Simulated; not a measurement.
# Ca2Pd10, revPBE: a self-consistent calculation at fixed positions

Program: an electronic-structure code (development build), plane waves with its own PAW datasets. The cell is a slab in vacuum. It was generated, and needn't be a real material.

## Input

Lengths are in Å, energies in eV and positions fractional. Keys for the starting density, mixing and convergence are left out.

```yaml
crystal:
  lattice:
    - [4.240769, 0.0, 0.0]
    - [-0.069984, 8.750913, 0.0]
    - [0.0, 0.0, 20.97383481]
  atoms:
    - { symbol: Ca, position: [0.002712, 0.388562, 0.47310931] }
    - { symbol: Ca, position: [0.038048, 0.901221, 0.5902648] }
    - { symbol: Pd, position: [0.525249, 0.87585, 0.46684118] }
    - { symbol: Pd, position: [0.522717, 0.386815, 0.59473315] }
    - { symbol: Pd, position: [0.506857, 0.630905, 0.40780741] }
    - { symbol: Pd, position: [0.51355, 0.128793, 0.5303587] }
    - { symbol: Pd, position: [0.504972, 0.129916, 0.40526685] }
    - { symbol: Pd, position: [0.505866, 0.65611, 0.52994031] }
    - { symbol: Pd, position: [0.002685, 0.73588, 0.46627878] }
    - { symbol: Pd, position: [0.065441, 0.230047, 0.59228148] }
    - { symbol: Pd, position: [0.000817, 0.045823, 0.46875593] }
    - { symbol: Pd, position: [0.036814, 0.555298, 0.59191939] }
kpoints:
  mp_grid: { grid: [4, 2, 1], shift: [0.0, 0.0, 0.0] }
magnetization:
  spin_polarized: false
scf:
  occupations: { method: gaussian, width: 0.0211 }
  lower_state_search: "off"
hamiltonian:
  pseudopotentials: { kind: paw }
  xc: revpbe
efield:
  axis: 3
  dipole_correction: true
basis:
  ecutwfc: 420
```

## Result

- Free energy: -73420.0038 eV per cell, -6118.3337 eV per atom (its zero depends on the PAW datasets)
- Energy extrapolated to zero smearing: -73420.0023 eV per cell
- Valence electrons: 200
- k-points at the start of the run: 6
- Spin: not polarised

Electrons near each atom are the smooth valence density's integral over a sphere (radii in Å: Ca 1.40, Pd 1.40). The spheres may overlap, only waves up to 11 Å⁻¹ are summed, and the values aren't ionic charges.

| Atom | Electrons |
|---|---|
| Ca 1 | 8.44 |
| Ca 2 | 8.46 |
| Pd 3 | 17.83 |
| Pd 4 | 17.43 |
| Pd 5 | 17.30 |
| Pd 6 | 17.50 |
| Pd 7 | 17.23 |
| Pd 8 | 17.58 |
| Pd 9 | 17.60 |
| Pd 10 | 17.45 |
| Pd 11 | 17.53 |
| Pd 12 | 17.34 |

Long-wave Fourier components of the smooth valence density, as its integral over the cell times exp(-iG·r), in electrons:

| h k l | d, Å | Re | Im |
|---|---|---|---|
| 0 0 1 | 20.974 | -180 | 9.16 |
| 0 0 2 | 10.487 | 126 | -13.3 |
| 0 1 0 | 8.751 | 2.84 | 3.15 |
| 0 1 1 | 8.076 | 7.67 | -20.5 |
| 0 1 -1 | 8.076 | -18.8 | 9.20 |
| 0 0 3 | 6.991 | -59.7 | 9.88 |
| 0 1 2 | 6.719 | -10.1 | 36.8 |
| 0 1 -2 | 6.719 | 34.9 | -13.1 |
| 0 1 3 | 5.462 | 5.46 | -46.1 |
| 0 1 -3 | 5.462 | -45.5 | 8.95 |
| 0 0 4 | 5.244 | 1.48 | 0.06 |
| 0 1 4 | 4.498 | 2.40 | 45.4 |
| 0 1 -4 | 4.498 | 47.2 | -0.80 |
| 0 2 0 | 4.375 | -7.43 | -37.8 |

This state isn't known to be the ground state.
